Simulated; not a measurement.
# Pd2Mg4, PBE: a self-consistent calculation at fixed positions

Program: an electronic-structure code (development build), plane waves with its own PAW datasets. The cell is a known structure type with other elements put in, then strained and with its atoms displaced. It was generated, and needn't be a real material.

## Input

Lengths are in Å, energies in eV and positions fractional. Keys for the starting density, mixing and convergence are left out.

```yaml
crystal:
  lattice:
    - [0.033636, 0.000866, 4.995575]
    - [3.228367, -3.117984, 2.518171]
    - [3.143423, 3.066675, -2.476328]
  atoms:
    - { symbol: Pd, position: [0.260227, 0.996196, 0.000124] }
    - { symbol: Pd, position: [0.760694, 0.983177, 0.99821] }
    - { symbol: Mg, position: [0.655596, 0.495678, 0.83065] }
    - { symbol: Mg, position: [0.160534, 0.180329, 0.509479] }
    - { symbol: Mg, position: [0.34281, 0.495298, 0.197114] }
    - { symbol: Mg, position: [0.848141, 0.814514, 0.50469] }
kpoints:
  mp_grid: { grid: [5, 4, 4], shift: [0.0, 0.5, 0.5] }
magnetization:
  spin_polarized: false
scf:
  occupations: { method: fermi_dirac }
  lower_state_search: "off"
hamiltonian:
  pseudopotentials: { kind: paw }
  xc: pbe
basis:
  ecutwfc: 420
```

## Result

- Free energy: -21642.9623 eV per cell, -3607.1604 eV per atom (its zero depends on the PAW datasets)
- Energy extrapolated to zero smearing: -21642.9319 eV per cell
- Valence electrons: 76
- k-points at the start of the run: 40
- Spin: not polarised

Electrons near each atom are the smooth valence density's integral over a sphere (radii in Å: Pd 1.40, Mg 1.40). The spheres may overlap, only waves up to 11 Å⁻¹ are summed, and the values aren't ionic charges.

| Atom | Electrons |
|---|---|
| Pd 1 | 17.66 |
| Pd 2 | 17.66 |
| Mg 3 | 9.19 |
| Mg 4 | 9.18 |
| Mg 5 | 9.16 |
| Mg 6 | 9.20 |

Long-wave Fourier components of the smooth valence density, as its integral over the cell times exp(-iG·r), in electrons:

| h k l | d, Å | Re | Im |
|---|---|---|---|
| 0 1 0 | 4.474 | 19.6 | 1.55 |
| 0 0 1 | 4.402 | 19.5 | 0.31 |
| 1 1 0 | 3.957 | -0.74 | 0.39 |
| 1 0 -1 | 3.906 | -0.37 | 0.61 |
| 1 0 0 | 3.887 | 0.06 | -0.29 |
| 1 1 -1 | 3.885 | -1.14 | -0.75 |
| 0 1 1 | 3.185 | 12.6 | 2.24 |
| 0 1 -1 | 3.092 | 11.9 | 0.37 |
| 2 1 -1 | 2.498 | 6.36 | 3.13 |
| 1 2 0 | 2.489 | -21.5 | -0.61 |
| 1 1 1 | 2.464 | 18.8 | -1.08 |
| 1 -1 -1 | 2.464 | -18.6 | -0.58 |
| 1 2 -1 | 2.448 | 18.1 | 1.57 |
| 1 0 -2 | 2.439 | 20.2 | 2.71 |

This state isn't known to be the ground state.
